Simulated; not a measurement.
# WOCl4, PBE: a self-consistent calculation at fixed positions

Program: an electronic-structure code (development build), plane waves with its own PAW datasets. The cell is strained, with displaced atoms. It was generated, and needn't be a real material.

## Input

Lengths are in Å, energies in eV and positions fractional. Keys for the starting density, mixing and convergence are left out.

```yaml
crystal:
  lattice:
    - [-0.037931, -0.012374, 4.10118]
    - [4.339775, -4.28099, 2.023466]
    - [4.377208, 4.280493, -2.103979]
  atoms:
    - { symbol: W, position: [0.009913, 0.982932, 0.001789], spin: 1, spin_axis: [0.67615, 0.66121, -0.325] }
    - { symbol: O, position: [0.561519, 0.001807, 0.972151] }
    - { symbol: Cl, position: [0.282737, 0.815063, 0.329252] }
    - { symbol: Cl, position: [0.228324, 0.646383, 0.785214] }
    - { symbol: Cl, position: [0.834999, 0.202154, 0.635724] }
    - { symbol: Cl, position: [0.966025, 0.34422, 0.179798] }
kpoints:
  mp_grid: { grid: [5, 3, 3], shift: [0.0, 0.5, 0.0] }
magnetization:
  noncollinear: true
  spin_orbit: false
scf:
  occupations: { method: fermi_dirac }
hamiltonian:
  pseudopotentials: { kind: paw }
  xc: pbe
basis:
  ecutwfc: 420
```

## Result

- Free energy: -15273.6321 eV per cell, -2545.6054 eV per atom (its zero depends on the PAW datasets)
- Energy extrapolated to zero smearing: -15273.6300 eV per cell
- Valence electrons: 48
- k-points at the start of the run: 23
- Spin: spinor wavefunctions, with every site's spin moment under 0.01 μB

Electrons near each atom are the smooth valence density's integral over a sphere (radii in Å: W 1.40, O 0.95, Cl 1.28). The spheres may overlap, only waves up to 11 Å⁻¹ are summed, and the values aren't ionic charges.

| Atom | Electrons |
|---|---|
| W 1 | 12.57 |
| O 2 | 5.70 |
| Cl 3 | 6.21 |
| Cl 4 | 6.09 |
| Cl 5 | 6.09 |
| Cl 6 | 6.11 |

Long-wave Fourier components of the smooth valence density, as the integral over the cell of the density times exp(-iG·r), in electrons:

| h k l | d, Å | Re | Im |
|---|---|---|---|
| 0 1 0 | 6.104 | 14.1 | 0.58 |
| 0 0 1 | 6.103 | 14.0 | 0.65 |
| 0 1 1 | 4.358 | 10.8 | 0.82 |
| 0 1 -1 | 4.274 | 10.7 | 1.38 |
| 1 0 -1 | 3.737 | 7.03 | 1.97 |
| 1 1 -1 | 3.706 | 8.21 | -0.60 |
| 1 0 0 | 3.688 | 10.4 | -2.55 |
| 1 1 0 | 3.684 | 13.5 | -2.16 |
| 0 2 0 | 3.052 | 3.75 | 1.88 |
| 0 0 2 | 3.051 | 3.39 | -0.54 |
| 1 0 -2 | 2.847 | -5.92 | 10.9 |
| 1 -1 -1 | 2.839 | 6.06 | 0.93 |
| 1 1 -2 | 2.821 | 2.77 | 3.51 |
| 1 -1 0 | 2.806 | -7.44 | 5.82 |

This state isn't known to be the ground state.
